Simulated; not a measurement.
# Tl6Pr2, PBE with spin-orbit coupling: a self-consistent calculation at fixed positions

Program: an electronic-structure code (development build), plane waves with its own PAW datasets. The cell matches entry 1537772 of the Crystallography Open Database, at 1.040 times its volume per atom.

## Input

Lengths are in Å, energies in eV and positions fractional. Keys for the starting density, mixing and convergence are left out.

```yaml
crystal:
  lattice:
    - [9.62820741, 0.0, 0.0]
    - [0.0, 4.8141037, 0.0]
    - [0.0, 0.0, 4.8141037]
  atoms:
    - { symbol: Tl, position: [0.0, 0.5, 0.5] }
    - { symbol: Tl, position: [0.5, 0.5, 0.5] }
    - { symbol: Tl, position: [0.25, 0.0, 0.5] }
    - { symbol: Tl, position: [0.75, 0.0, 0.5] }
    - { symbol: Tl, position: [0.25, 0.5, 0.0] }
    - { symbol: Tl, position: [0.75, 0.5, 0.0] }
    - { symbol: Pr, position: [0.0, 0.0, 0.0], spin: 2, spin_axis: [0.0, 0.0, 1.0] }
    - { symbol: Pr, position: [0.5, 0.0, 0.0], spin: 2, spin_axis: [0.0, 0.0, 1.0] }
kpoints:
  mp_grid: { grid: [2, 4, 4], shift: [0.0, 0.5, 0.5] }
magnetization:
  noncollinear: true
  spin_orbit: true
scf:
  occupations: { method: fermi_dirac }
hamiltonian:
  pseudopotentials: { kind: paw_fr }
  xc: pbe
basis:
  ecutwfc: 420
```

## Result

- Free energy: -82764.7832 eV per cell, -10345.5979 eV per atom (its zero depends on the PAW datasets)
- Energy extrapolated to zero smearing: -82764.5746 eV per cell
- Valence electrons: 104
- k-points at the start of the run: 8
- Spin: spinor wavefunctions
- Total spin moment of the cell: about (0.0, 0.0, 4.6) μB

Electrons near each atom are the smooth valence density's integral over a sphere (radii in Å: Tl 1.40, Pr 1.40). The spheres may overlap, only waves up to 11 Å⁻¹ are summed, and the values aren't ionic charges. The spin moments are the program's own, under a smooth weight round each atom that overlaps its neighbours', so an atom can show some of a neighbour's spin and they needn't add up to the total.

| Atom | Electrons | Spin moment (x, y, z), μB |
|---|---|---|
| Tl 1 | 11.33 | 0.00, 0.00, 0.01 |
| Tl 2 | 11.33 | 0.00, 0.00, 0.01 |
| Tl 3 | 11.33 | 0.00, 0.00, 0.01 |
| Tl 4 | 11.33 | 0.00, 0.00, 0.01 |
| Tl 5 | 11.33 | 0.00, 0.00, 0.01 |
| Tl 6 | 11.33 | 0.00, 0.00, 0.01 |
| Pr 7 | 10.42 | 0.00, 0.00, 1.94 |
| Pr 8 | 10.42 | 0.00, 0.00, 1.94 |

Long-wave Fourier components of the smooth valence density, as its integral over the cell times exp(-iG·r), in electrons:

| h k l | d, Å | Re | Im |
|---|---|---|---|
| 2 0 0 | 4.814 | -1.83 | 0.00 |
| 0 0 1 | 4.814 | -1.86 | 0.00 |
| 0 1 0 | 4.814 | -1.86 | 0.00 |
| 2 0 1 | 3.404 | -2.61 | 0.00 |
| 2 0 -1 | 3.404 | -2.61 | 0.00 |
| 2 1 0 | 3.404 | -2.61 | 0.00 |
| 2 -1 0 | 3.404 | -2.61 | 0.00 |
| 0 1 1 | 3.404 | -2.62 | 0.00 |
| 0 1 -1 | 3.404 | -2.62 | 0.00 |
| 2 1 1 | 2.779 | 47.8 | 0.00 |
| 2 1 -1 | 2.779 | 47.8 | 0.00 |
| 2 -1 1 | 2.779 | 47.8 | 0.00 |
| 2 -1 -1 | 2.779 | 47.8 | 0.00 |
| 4 0 0 | 2.407 | 38.9 | 0.00 |

This state isn't known to be the ground state. An open f shell has many self-consistent states, and a run often ends in a higher one.
